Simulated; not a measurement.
# Ag2F6Rb2, PBE: a self-consistent calculation at fixed positions

Program: an electronic-structure code (development build), plane waves with its own PAW datasets. The cell is disordered. It was generated, and needn't be a real material.

## Input

Lengths are in Å, energies in eV and positions fractional. Keys for the starting density, mixing and convergence are left out.

```yaml
crystal:
  lattice:
    - [5.449492, -0.250094, -0.205751]
    - [-0.027741, 6.494447, 0.593333]
    - [0.666119, 0.928092, 5.516758]
  atoms:
    - { symbol: Ag, position: [0.447689, 0.454921, 0.926056] }
    - { symbol: Ag, position: [0.952919, 0.411307, 0.857947] }
    - { symbol: F, position: [0.667483, 0.201417, 0.172174] }
    - { symbol: F, position: [0.958075, 0.464334, 0.434596] }
    - { symbol: Rb, position: [0.320855, 0.877073, 0.454383] }
    - { symbol: Rb, position: [0.802896, 0.892473, 0.928999] }
    - { symbol: F, position: [0.673817, 0.575408, 0.458945] }
    - { symbol: F, position: [0.294304, 0.815954, 0.976646] }
    - { symbol: F, position: [0.602927, 0.324534, 0.409553] }
    - { symbol: F, position: [0.924709, 0.232009, 0.332684] }
kpoints:
  mp_grid: { grid: [4, 3, 4], shift: [0.5, 0.0, 0.5] }
magnetization:
  spin_polarized: false
scf:
  occupations: { method: fermi_dirac }
  lower_state_search: "off"
hamiltonian:
  pseudopotentials: { kind: paw }
  xc: pbe
basis:
  ecutwfc: 420
```

## Result

- Free energy: -26554.6099 eV per cell, -2655.4610 eV per atom (its zero depends on the PAW datasets)
- Energy extrapolated to zero smearing: -26554.4898 eV per cell
- Valence electrons: 98
- k-points at the start of the run: 24
- Spin: not polarised

Electrons near each atom are the smooth valence density's integral over a sphere (radii in Å: Ag 1.40, F 0.96, Rb 1.40). The spheres may overlap, only waves up to 11 Å⁻¹ are summed, and the values aren't ionic charges.

| Atom | Electrons |
|---|---|
| Ag 1 | 17.83 |
| Ag 2 | 17.86 |
| F 3 | 6.64 |
| F 4 | 6.57 |
| Rb 5 | 7.46 |
| Rb 6 | 7.46 |
| F 7 | 6.59 |
| F 8 | 6.64 |
| F 9 | 6.57 |
| F 10 | 6.59 |

Long-wave Fourier components of the smooth valence density, as the integral over the cell of the density times exp(-iG·r), in electrons:

| h k l | d, Å | Re | Im |
|---|---|---|---|
| 0 1 0 | 6.293 | -30.0 | -15.4 |
| 1 0 0 | 5.429 | -1.79 | 13.2 |
| 0 0 1 | 5.429 | 13.3 | 2.94 |
| 0 1 1 | 4.762 | -11.7 | -13.4 |
| 1 -1 0 | 4.271 | -16.8 | -0.51 |
| 1 0 1 | 4.024 | 2.87 | -1.62 |
| 1 1 0 | 3.967 | 14.6 | -13.5 |
| 1 0 -1 | 3.677 | -11.0 | -11.3 |
| 0 1 -1 | 3.669 | 2.09 | 11.6 |
| 1 1 1 | 3.621 | 6.68 | 6.62 |
| 1 -1 -1 | 3.540 | 11.3 | 4.63 |
| 1 -1 1 | 3.199 | 0.91 | 16.4 |
| 0 2 0 | 3.146 | 9.01 | 29.4 |
| 0 2 1 | 3.089 | -9.11 | 31.6 |

This state isn't known to be the ground state.
